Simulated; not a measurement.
# PbAuGd, PBE: a self-consistent calculation at fixed positions

Program: an electronic-structure code (development build), plane waves with its own PAW datasets. The cell is a known structure type with other elements put in, then strained and with its atoms displaced. It was generated, and needn't be a real material.

## Input

Lengths are in Å, energies in eV and positions fractional. Keys for the starting density, mixing and convergence are left out.

```yaml
crystal:
  lattice:
    - [0.0467, 3.420635, 3.43687]
    - [3.40467, 0.048281, 3.435289]
    - [3.436986, 3.451369, 0.015966]
  atoms:
    - { symbol: Pb, position: [0.999902, 0.001819, 0.002871] }
    - { symbol: Au, position: [0.250199, 0.245582, 0.239952] }
    - { symbol: Gd, position: [0.503413, 0.487166, 0.495805] }
kpoints:
  mp_grid: { grid: [5, 5, 5], shift: [0.0, 0.0, 0.0] }
magnetization:
  spin_polarized: false
scf:
  occupations: { method: fermi_dirac }
  lower_state_search: "off"
hamiltonian:
  pseudopotentials: { kind: paw }
  xc: pbe
basis:
  ecutwfc: 420
```

## Result

- Free energy: -34382.8079 eV per cell, -11460.9360 eV per atom (its zero depends on the PAW datasets)
- Energy extrapolated to zero smearing: -34382.3741 eV per cell
- Valence electrons: 51
- k-points at the start of the run: 63
- Spin: not polarised

Electrons near each atom are the smooth valence density's integral over a sphere (radii in Å: Pb 1.40, Au 1.40, Gd 1.40). The spheres may overlap, only waves up to 11 Å⁻¹ are summed, and the values aren't ionic charges.

| Atom | Electrons |
|---|---|
| Pb 1 | 12.13 |
| Au 2 | 17.98 |
| Gd 3 | 15.86 |

Long-wave Fourier components of the smooth valence density, as its integral over the cell times exp(-iG·r), in electrons:

| h k l | d, Å | Re | Im |
|---|---|---|---|
| 1 1 1 | 3.983 | -4.50 | 12.9 |
| 0 0 1 | 3.958 | -2.36 | -14.8 |
| 1 0 0 | 3.911 | -3.26 | -13.9 |
| 0 1 0 | 3.908 | -2.82 | -15.3 |
| 1 1 0 | 3.428 | 7.13 | 0.24 |
| 1 0 1 | 3.411 | 7.14 | -0.89 |
| 0 1 1 | 3.397 | 7.07 | -0.18 |
| 1 1 2 | 2.435 | 23.6 | 2.12 |
| 2 1 1 | 2.424 | 23.5 | 1.22 |
| 1 2 1 | 2.418 | 23.3 | 2.28 |
| 0 1 -1 | 2.412 | 23.4 | 0.17 |
| 1 0 -1 | 2.408 | 23.4 | -0.89 |
| 1 -1 0 | 2.380 | 23.0 | -1.05 |
| 2 2 1 | 2.074 | -1.59 | -8.52 |

This state isn't known to be the ground state.
